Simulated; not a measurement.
# CaSi2Rh2, r2SCAN: a self-consistent calculation at fixed positions

Program: an electronic-structure code (development build), plane waves with its own PAW datasets. The cell is a known structure type with other elements put in, at an estimated volume. It was generated, and needn't be a real material.

## Input

Lengths are in Å, energies in eV and positions fractional. Keys for the starting density, mixing and convergence are left out.

```yaml
crystal:
  lattice:
    - [0.0, 4.087713, 0.0]
    - [4.087713, 0.0, 0.0]
    - [2.043857, 2.043857, -4.78042]
  atoms:
    - { symbol: Ca, position: [0.0, 0.0, 0.0] }
    - { symbol: Si, position: [0.3726, 0.3726, 0.2548] }
    - { symbol: Si, position: [0.6274, 0.6274, 0.7452] }
    - { symbol: Rh, position: [0.75, 0.25, 0.5] }
    - { symbol: Rh, position: [0.25, 0.75, 0.5] }
kpoints:
  mp_grid: { grid: [5, 5, 4], shift: [0.0, 0.0, 0.5] }
magnetization:
  spin_polarized: false
scf:
  occupations: { method: fermi_dirac }
  lower_state_search: "off"
hamiltonian:
  pseudopotentials: { kind: paw }
  xc: r2scan
basis:
  ecutwfc: 500
```

## Result

- Free energy: -15935.5073 eV per cell, -3187.1015 eV per atom (its zero depends on the PAW datasets)
- Energy extrapolated to zero smearing: -15935.4811 eV per cell
- Valence electrons: 52
- k-points at the start of the run: 30
- Spin: not polarised

Electrons near each atom are the smooth valence density's integral over a sphere (radii in Å: Ca 1.40, Si 1.40, Rh 1.40). The spheres may overlap, only waves up to 11 Å⁻¹ are summed, and the values aren't ionic charges.

| Atom | Electrons |
|---|---|
| Ca 1 | 8.54 |
| Si 2 | 3.98 |
| Si 3 | 3.98 |
| Rh 4 | 16.68 |
| Rh 5 | 16.68 |

Long-wave Fourier components of the smooth valence density, as its integral over the cell times exp(-iG·r), in electrons:

| h k l | d, Å | Re | Im |
|---|---|---|---|
| 0 0 1 | 4.780 | -20.6 | 0.00 |
| 0 1 0 | 3.759 | 4.16 | 0.00 |
| 1 0 0 | 3.759 | 4.16 | 0.00 |
| 0 1 1 | 3.759 | 4.16 | 0.00 |
| 1 0 1 | 3.759 | 4.16 | 0.00 |
| 1 -1 0 | 2.890 | -13.5 | 0.00 |
| 1 1 1 | 2.890 | -13.5 | 0.00 |
| 0 1 -1 | 2.513 | 5.56 | 0.00 |
| 1 0 -1 | 2.513 | 5.56 | 0.00 |
| 0 1 2 | 2.513 | 5.56 | 0.00 |
| 1 0 2 | 2.513 | 5.56 | 0.00 |
| 1 1 0 | 2.474 | 22.3 | 0.00 |
| 1 1 2 | 2.474 | 22.3 | 0.00 |
| 1 -1 1 | 2.474 | 22.3 | 0.00 |

This state isn't known to be the ground state.
